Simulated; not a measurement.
# Ba4Bi4Mn2As, r2SCAN: a self-consistent calculation at fixed positions

Program: an electronic-structure code (development build), plane waves with its own PAW datasets. The cell is a crystal's, with a point defect. It was generated, and needn't be a real material.

## Input

Lengths are in Å, energies in eV and positions fractional. Keys for the starting density, mixing and convergence are left out.

```yaml
crystal:
  lattice:
    - [0.022369, 0.07489, 7.258031]
    - [7.100605, -3.631908, 3.613162]
    - [7.108059, 3.690591, -3.567961]
  atoms:
    - { symbol: Ba, position: [0.297191, 0.077589, 0.654446] }
    - { symbol: Ba, position: [0.71884, 0.931339, 0.349205] }
    - { symbol: Ba, position: [0.197866, 0.652974, 0.063037] }
    - { symbol: Ba, position: [0.80124, 0.334087, 0.946504] }
    - { symbol: Bi, position: [0.302072, 0.829426, 0.410561] }
    - { symbol: Bi, position: [0.717278, 0.176507, 0.599348] }
    - { symbol: Bi, position: [0.20666, 0.404162, 0.824415] }
    - { symbol: Bi, position: [0.805339, 0.591629, 0.178871] }
    - { symbol: Mn, position: [0.25749, 0.496947, 0.495139] }
    - { symbol: Mn, position: [0.733617, 0.506365, 0.49198] }
    - { symbol: As, position: [0.281158, 0.251199, 0.315502] }
kpoints:
  mp_grid: { grid: [4, 3, 3], shift: [0.0, 0.5, 0.5] }
magnetization:
  spin_polarized: false
scf:
  occupations: { method: fermi_dirac }
  lower_state_search: "off"
hamiltonian:
  pseudopotentials: { kind: paw }
  xc: r2scan
basis:
  ecutwfc: 500
```

## Result

- Free energy: -86176.3811 eV per cell, -7834.2165 eV per atom (its zero depends on the PAW datasets)
- Energy extrapolated to zero smearing: -86176.1624 eV per cell
- Valence electrons: 145
- k-points at the start of the run: 19
- Spin: not polarised

Electrons near each atom are the smooth valence density's integral over a sphere (radii in Å: Ba 1.40, Bi 1.40, Mn 1.40, As 1.40). The spheres may overlap, only waves up to 11 Å⁻¹ are summed, and the values aren't ionic charges.

| Atom | Electrons |
|---|---|
| Ba 1 | 7.45 |
| Ba 2 | 7.38 |
| Ba 3 | 7.39 |
| Ba 4 | 7.36 |
| Bi 5 | 12.93 |
| Bi 6 | 12.97 |
| Bi 7 | 12.93 |
| Bi 8 | 12.95 |
| Mn 9 | 14.13 |
| Mn 10 | 14.11 |
| As 11 | 14.22 |

Long-wave Fourier components of the smooth valence density, as its integral over the cell times exp(-iG·r), in electrons:

| h k l | d, Å | Re | Im |
|---|---|---|---|
| 0 1 1 | 7.104 | 16.1 | 6.29 |
| 0 0 1 | 6.582 | -37.7 | -13.4 |
| 0 1 0 | 6.539 | -31.8 | -14.6 |
| 1 1 0 | 6.479 | -13.9 | 2.94 |
| 1 0 -1 | 6.447 | 15.8 | 3.52 |
| 1 0 0 | 5.234 | -2.51 | -12.7 |
| 1 1 -1 | 5.127 | 2.07 | -11.7 |
| 1 1 1 | 4.234 | -14.2 | 12.0 |
| 1 -1 -1 | 4.194 | 14.7 | 11.0 |
| 1 0 -2 | 4.160 | -28.9 | 10.4 |
| 1 2 0 | 4.155 | 22.2 | 9.78 |
| 0 1 2 | 4.003 | -14.7 | 7.60 |
| 1 2 1 | 3.977 | 8.43 | -7.02 |
| 0 2 1 | 3.974 | -17.6 | 8.25 |

This state isn't known to be the ground state.
